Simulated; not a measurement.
# H4K2N2Tl, PBE: a self-consistent calculation at fixed positions

Program: an electronic-structure code (development build), plane waves with its own PAW datasets. The cell is a crystal's, with a point defect. It was generated, and needn't be a real material.

## Input

Lengths are in Å, energies in eV and positions fractional. Keys for the starting density, mixing and convergence are left out.

```yaml
crystal:
  lattice:
    - [5.017154, -0.016001, -0.034556]
    - [-0.013621, 4.288845, -0.085695]
    - [-0.734645, -0.133705, 6.646012]
  atoms:
    - { symbol: H, position: [0.289556, 0.040432, 0.875791] }
    - { symbol: H, position: [0.705868, 0.539473, 0.119816] }
    - { symbol: H, position: [0.703729, 0.975989, 0.126384] }
    - { symbol: H, position: [0.300363, 0.469854, 0.878958] }
    - { symbol: K, position: [0.231926, 0.252607, 0.292945] }
    - { symbol: K, position: [0.768203, 0.743802, 0.702708] }
    - { symbol: "N", position: [0.29361, 0.24874, 0.777842] }
    - { symbol: "N", position: [0.710022, 0.752227, 0.226544] }
    - { symbol: Tl, position: [0.617989, 0.186135, 0.030495] }
kpoints:
  mp_grid: { grid: [4, 4, 3], shift: [0.0, 0.0, 0.5] }
magnetization:
  spin_polarized: false
scf:
  occupations: { method: fermi_dirac }
  lower_state_search: "off"
hamiltonian:
  pseudopotentials: { kind: paw }
  xc: pbe
basis:
  ecutwfc: 420
```

## Result

- Free energy: -15340.7211 eV per cell, -1704.5246 eV per atom (its zero depends on the PAW datasets)
- Energy extrapolated to zero smearing: -15340.6743 eV per cell
- Valence electrons: 45
- k-points at the start of the run: 26
- Spin: not polarised

Electrons near each atom are the smooth valence density's integral over a sphere (radii in Å: H 0.66, K 1.40, N 1.02, Tl 1.40). The spheres may overlap, only waves up to 11 Å⁻¹ are summed, and the values aren't ionic charges.

| Atom | Electrons |
|---|---|
| H 1 | 0.84 |
| H 2 | 0.93 |
| H 3 | 1.36 |
| H 4 | 0.79 |
| K 5 | 7.88 |
| K 6 | 7.85 |
| N 7 | 4.99 |
| N 8 | 4.94 |
| Tl 9 | 12.20 |

Long-wave Fourier components of the smooth valence density, as its integral over the cell times exp(-iG·r), in electrons:

| h k l | d, Å | Re | Im |
|---|---|---|---|
| 0 0 1 | 6.637 | 10.7 | -2.27 |
| 1 0 0 | 4.983 | -8.94 | 6.92 |
| 0 1 0 | 4.286 | 3.37 | -8.56 |
| 1 0 -1 | 4.229 | -7.02 | 4.60 |
| 1 0 1 | 3.778 | -8.07 | 6.60 |
| 0 1 -1 | 3.669 | 7.60 | -7.01 |
| 0 1 1 | 3.536 | -0.98 | -8.34 |
| 0 0 2 | 3.318 | -9.33 | -3.00 |
| 1 -1 0 | 3.267 | 11.6 | -3.22 |
| 1 1 0 | 3.232 | -15.8 | 6.93 |
| 1 1 -1 | 3.036 | 5.21 | 6.82 |
| 1 -1 -1 | 2.986 | -10.4 | -3.87 |
| 1 0 -2 | 2.924 | -14.9 | 2.44 |
| 1 -1 1 | 2.879 | -4.64 | -1.48 |

This state isn't known to be the ground state.
